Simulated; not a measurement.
# SeRb2Cl6, a composed functional: a self-consistent calculation at fixed positions

Program: an electronic-structure code (development build), plane waves with its own PAW datasets. The cell is strained, with displaced atoms. It was generated, and needn't be a real material.

## Input

Lengths are in Å, energies in eV and positions fractional. Keys for the starting density, mixing and convergence are left out.

```yaml
crystal:
  lattice:
    - [-0.264698, 5.016673, 4.980539]
    - [4.795797, -0.109795, 4.825636]
    - [4.907836, 4.973809, -0.221834]
  atoms:
    - { symbol: Se, position: [0.999586, 0.001399, 0.986578] }
    - { symbol: Rb, position: [0.246471, 0.252192, 0.258981] }
    - { symbol: Rb, position: [0.759301, 0.739833, 0.733829] }
    - { symbol: Cl, position: [0.784796, 0.239254, 0.227777] }
    - { symbol: Cl, position: [0.220737, 0.75192, 0.243118] }
    - { symbol: Cl, position: [0.225638, 0.767908, 0.741562] }
    - { symbol: Cl, position: [0.783685, 0.217164, 0.757234] }
    - { symbol: Cl, position: [0.242937, 0.22793, 0.774469] }
    - { symbol: Cl, position: [0.776891, 0.759955, 0.229065] }
kpoints:
  mp_grid: { grid: [3, 3, 3], shift: [0.0, 0.5, 0.5] }
magnetization:
  spin_polarized: false
scf:
  occupations: { method: fermi_dirac, width: 0.0986 }
  lower_state_search: "off"
hamiltonian:
  pseudopotentials: { kind: paw }
  xc:
    exchange: { pbe: { weight: 1.0, kappa: 0.733, mu: 0.2606 } }
    correlation: pbe
basis:
  ecutwfc: 420
```

## Result

- Free energy: -18598.3678 eV per cell, -2066.4853 eV per atom (its zero depends on the PAW datasets)
- Energy extrapolated to zero smearing: -18598.3678 eV per cell
- Valence electrons: 76
- k-points at the start of the run: 14
- Spin: not polarised

Electrons near each atom are the smooth valence density's integral over a sphere (radii in Å: Se 1.40, Rb 1.40, Cl 1.28). The spheres may overlap, only waves up to 11 Å⁻¹ are summed, and the values aren't ionic charges.

| Atom | Electrons |
|---|---|
| Se 1 | 15.05 |
| Rb 2 | 7.44 |
| Rb 3 | 7.44 |
| Cl 4 | 6.20 |
| Cl 5 | 6.21 |
| Cl 6 | 6.20 |
| Cl 7 | 6.25 |
| Cl 8 | 6.21 |
| Cl 9 | 6.22 |

Long-wave Fourier components of the smooth valence density, as the integral over the cell of the density times exp(-iG·r), in electrons:

| h k l | d, Å | Re | Im |
|---|---|---|---|
| 1 0 0 | 5.969 | 20.4 | -0.24 |
| 0 0 1 | 5.901 | 15.5 | 1.10 |
| 0 1 0 | 5.725 | 16.8 | 0.08 |
| 1 1 1 | 5.560 | 16.4 | 1.10 |
| 1 0 1 | 5.048 | 11.5 | 1.15 |
| 1 1 0 | 5.003 | 11.5 | 0.40 |
| 0 1 1 | 4.972 | 11.4 | 0.94 |
| 1 0 -1 | 3.668 | 13.6 | 0.06 |
| 1 -1 0 | 3.599 | 13.8 | -0.17 |
| 0 1 -1 | 3.580 | 13.3 | -3.34 |
| 2 1 1 | 3.527 | 13.3 | 1.39 |
| 1 1 2 | 3.488 | 12.8 | 0.16 |
| 1 2 1 | 3.400 | 12.6 | 2.60 |
| 1 -1 -1 | 3.091 | 10.0 | -0.77 |

This state isn't known to be the ground state.
